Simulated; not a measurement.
# Mn2Cs2C6N6, a composed functional: a self-consistent calculation at fixed positions

Program: an electronic-structure code (development build), plane waves with its own PAW datasets. The cell matches entry 4314775 of the Crystallography Open Database, at 0.973 times its volume per atom.

## Input

Lengths are in Å, energies in eV and positions fractional. Keys for the starting density, mixing and convergence are left out.

```yaml
crystal:
  lattice:
    - [0.0, 5.255217, 5.255217]
    - [5.255217, 0.0, 5.255217]
    - [5.255217, 5.255217, 0.0]
  atoms:
    - { symbol: Mn, position: [0.0, 0.0, 0.0] }
    - { symbol: Mn, position: [0.5, 0.5, 0.5] }
    - { symbol: Cs, position: [0.25, 0.25, 0.25] }
    - { symbol: Cs, position: [0.75, 0.75, 0.75] }
    - { symbol: C, position: [0.68214, 0.31786, 0.31786] }
    - { symbol: C, position: [0.31786, 0.68214, 0.31786] }
    - { symbol: C, position: [0.31786, 0.68214, 0.68214] }
    - { symbol: C, position: [0.68214, 0.31786, 0.68214] }
    - { symbol: C, position: [0.31786, 0.31786, 0.68214] }
    - { symbol: C, position: [0.68214, 0.68214, 0.31786] }
    - { symbol: "N", position: [0.79359, 0.20641, 0.20641] }
    - { symbol: "N", position: [0.20641, 0.79359, 0.20641] }
    - { symbol: "N", position: [0.20641, 0.79359, 0.79359] }
    - { symbol: "N", position: [0.79359, 0.20641, 0.79359] }
    - { symbol: "N", position: [0.20641, 0.20641, 0.79359] }
    - { symbol: "N", position: [0.79359, 0.79359, 0.20641] }
kpoints:
  mp_grid: { grid: [3, 3, 3], shift: [0.0, 0.0, 0.0] }
magnetization:
  spin_polarized: false
scf:
  occupations: { method: fermi_dirac }
  lower_state_search: "off"
hamiltonian:
  pseudopotentials: { kind: paw }
  xc: { exchange: r2scan, correlation: pbesol }
basis:
  ecutwfc: 500
```

## Result

- Free energy: -23040.4926 eV per cell, -1440.0308 eV per atom (its zero depends on the PAW datasets)
- Energy extrapolated to zero smearing: -23040.3227 eV per cell
- Valence electrons: 102
- k-points at the start of the run: 4
- Spin: not polarised

Electrons near each atom are the smooth valence density's integral over a sphere (radii in Å: Mn 1.40, Cs 1.40, C 1.06, N 1.02). The spheres may overlap, only waves up to 11 Å⁻¹ are summed, and the values aren't ionic charges.

| Atom | Electrons |
|---|---|
| Mn 1 | 14.25 |
| Mn 2 | 16.26 |
| Cs 3 | 6.66 |
| Cs 4 | 6.66 |
| C 5 | 4.65 |
| C 6 | 4.65 |
| C 7 | 4.65 |
| C 8 | 4.65 |
| C 9 | 4.65 |
| C 10 | 4.65 |
| N 11 | 5.35 |
| N 12 | 5.35 |
| N 13 | 5.35 |
| N 14 | 5.35 |
| N 15 | 5.35 |
| N 16 | 5.35 |

Long-wave Fourier components of the smooth valence density, as its integral over the cell times exp(-iG·r), in electrons:

| h k l | d, Å | Re | Im |
|---|---|---|---|
| 0 0 1 | 6.068 | -1.32 | 0.00 |
| 0 1 0 | 6.068 | -1.32 | 0.00 |
| 1 0 0 | 6.068 | -1.32 | 0.00 |
| 1 1 1 | 6.068 | -1.32 | 0.00 |
| 0 1 1 | 5.255 | 33.4 | 0.00 |
| 1 0 1 | 5.255 | 33.4 | 0.00 |
| 1 1 0 | 5.255 | 33.4 | 0.00 |
| 0 1 -1 | 3.716 | 24.4 | 0.00 |
| 1 0 -1 | 3.716 | 24.4 | 0.00 |
| 1 1 2 | 3.716 | 24.4 | 0.00 |
| 1 2 1 | 3.716 | 24.4 | 0.00 |
| 1 -1 0 | 3.716 | 24.4 | 0.00 |
| 2 1 1 | 3.716 | 24.4 | 0.00 |
| 0 1 2 | 3.169 | -0.98 | 0.00 |

This state isn't known to be the ground state.
